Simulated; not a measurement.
# Pd2Ca, a composed functional: a self-consistent calculation at fixed positions

Program: an electronic-structure code (development build), plane waves with its own PAW datasets. The cell matches entry 1542006 of the Crystallography Open Database, at 1.012 times its volume per atom.

## Input

Lengths are in Å, energies in eV and positions fractional. Keys for the starting density, mixing and convergence are left out.

```yaml
crystal:
  lattice:
    - [-2.08139406, 2.08139406, 4.84638077]
    - [2.08139406, -2.08139406, 4.84638077]
    - [2.08139406, 2.08139406, -4.84638077]
  atoms:
    - { symbol: Pd, position: [0.75, 0.25, 0.5] }
    - { symbol: Pd, position: [0.25, 0.75, 0.5] }
    - { symbol: Ca, position: [0.0, 0.0, 0.0] }
kpoints:
  mp_grid: { grid: [5, 5, 6], shift: [0.0, 0.0, 0.5] }
magnetization:
  spin_polarized: false
scf:
  occupations: { method: fermi_dirac }
  lower_state_search: "off"
hamiltonian:
  pseudopotentials: { kind: paw }
  xc:
    exchange: { pbe: { weight: 1.0, kappa: 1.044, mu: 0.1406 } }
    correlation: pbe
basis:
  ecutwfc: 420
```

## Result

- Free energy: -15622.7308 eV per cell, -5207.5769 eV per atom (its zero depends on the PAW datasets)
- Energy extrapolated to zero smearing: -15622.7026 eV per cell
- Valence electrons: 46
- k-points at the start of the run: 45
- Spin: not polarised

Electrons near each atom are the smooth valence density's integral over a sphere (radii in Å: Pd 1.40, Ca 1.40). The spheres may overlap, only waves up to 11 Å⁻¹ are summed, and the values aren't ionic charges.

| Atom | Electrons |
|---|---|
| Pd 1 | 17.04 |
| Pd 2 | 17.04 |
| Ca 3 | 8.33 |

Long-wave Fourier components of the smooth valence density, as its integral over the cell times exp(-iG·r), in electrons:

| h k l | d, Å | Re | Im |
|---|---|---|---|
| 1 1 -1 | 4.846 | -22.8 | 0.00 |
| 0 1 0 | 3.825 | 6.60 | 0.00 |
| 0 1 -1 | 3.825 | 6.60 | 0.00 |
| 1 0 0 | 3.825 | 6.60 | 0.00 |
| 1 0 -1 | 3.825 | 6.60 | 0.00 |
| 0 0 1 | 2.943 | -17.3 | 0.00 |
| 1 -1 0 | 2.943 | -17.3 | 0.00 |
| 1 2 -2 | 2.552 | 4.79 | 0.00 |
| 1 2 -1 | 2.552 | 4.79 | 0.00 |
| 2 1 -2 | 2.552 | 4.79 | 0.00 |
| 2 1 -1 | 2.552 | 4.79 | 0.00 |
| 0 2 -1 | 2.516 | 24.6 | 0.00 |
| 1 1 0 | 2.516 | 24.6 | 0.00 |
| 1 1 -2 | 2.516 | 24.6 | 0.00 |

This state isn't known to be the ground state.
